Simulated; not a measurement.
# Bi2CaC2O8, PBE: a self-consistent calculation at fixed positions

Program: an electronic-structure code (development build), plane waves with its own PAW datasets. The cell is a slab in vacuum. It was generated, and needn't be a real material.

## Input

Lengths are in Å, energies in eV and positions fractional. Keys for the starting density, mixing and convergence are left out.

```yaml
crystal:
  lattice:
    - [3.797304, 0.0, 0.0]
    - [1.582748, -10.880181, 0.0]
    - [0.0, 0.0, 10.95343]
  atoms:
    - { symbol: Bi, position: [0.323724, 0.359733, 0.089669] }
    - { symbol: Bi, position: [0.710052, 0.549349, 0.284677] }
    - { symbol: Ca, position: [0.488162, 0.000604, 0.021605] }
    - { symbol: C, position: [0.113097, 0.782087, 0.159734] }
    - { symbol: C, position: [0.943807, 0.124484, 0.214158] }
    - { symbol: O, position: [0.266407, 0.445803, 0.269666] }
    - { symbol: O, position: [0.781592, 0.457691, 0.112529] }
    - { symbol: O, position: [0.066543, 0.866185, 0.073054] }
    - { symbol: O, position: [0.098724, 0.814191, 0.262514] }
    - { symbol: O, position: [0.94363, 0.045005, 0.305522] }
    - { symbol: O, position: [0.927876, 0.102512, 0.114724] }
    - { symbol: O, position: [0.20344, 0.675433, 0.150616] }
    - { symbol: O, position: [0.85164, 0.239561, 0.233233] }
kpoints:
  mp_grid: { grid: [5, 2, 1], shift: [0.5, 0.0, 0.0] }
magnetization:
  spin_polarized: false
scf:
  occupations: { method: fermi_dirac }
  lower_state_search: "off"
hamiltonian:
  pseudopotentials: { kind: paw }
  xc: pbe
basis:
  ecutwfc: 420
```

## Result

- Free energy: -31643.5651 eV per cell, -2434.1204 eV per atom (its zero depends on the PAW datasets)
- Energy extrapolated to zero smearing: -31643.4789 eV per cell
- Valence electrons: 96
- k-points at the start of the run: 6
- Spin: not polarised

Electrons near each atom are the smooth valence density's integral over a sphere (radii in Å: Bi 1.40, Ca 1.40, C 1.06, O 0.95). The spheres may overlap, only waves up to 11 Å⁻¹ are summed, and the values aren't ionic charges.

| Atom | Electrons |
|---|---|
| Bi 1 | 12.72 |
| Bi 2 | 12.68 |
| Ca 3 | 8.35 |
| C 4 | 6.84 |
| C 5 | 6.67 |
| O 6 | 5.66 |
| O 7 | 5.69 |
| O 8 | 5.91 |
| O 9 | 6.06 |
| O 10 | 5.75 |
| O 11 | 6.28 |
| O 12 | 6.10 |
| O 13 | 5.90 |

Long-wave Fourier components of the smooth valence density, as its integral over the cell times exp(-iG·r), in electrons:

| h k l | d, Å | Re | Im |
|---|---|---|---|
| 0 0 1 | 10.953 | 35.8 | -67.9 |
| 0 1 0 | 10.880 | -6.30 | -5.01 |
| 0 1 1 | 7.719 | 2.52 | 5.68 |
| 0 1 -1 | 7.719 | 6.79 | -15.9 |
| 0 0 2 | 5.477 | -19.4 | -28.1 |
| 0 2 0 | 5.440 | 14.2 | 5.19 |
| 0 1 2 | 4.892 | 8.15 | -1.37 |
| 0 1 -2 | 4.892 | 17.9 | -3.77 |
| 0 2 1 | 4.872 | 0.89 | 4.04 |
| 0 2 -1 | 4.872 | 3.27 | 18.2 |
| 0 2 2 | 3.860 | 11.0 | 18.0 |
| 0 2 -2 | 3.860 | -6.67 | 4.19 |
| 1 0 0 | 3.758 | 14.3 | -2.54 |
| 1 1 0 | 3.721 | 19.4 | 4.04 |

This state isn't known to be the ground state.
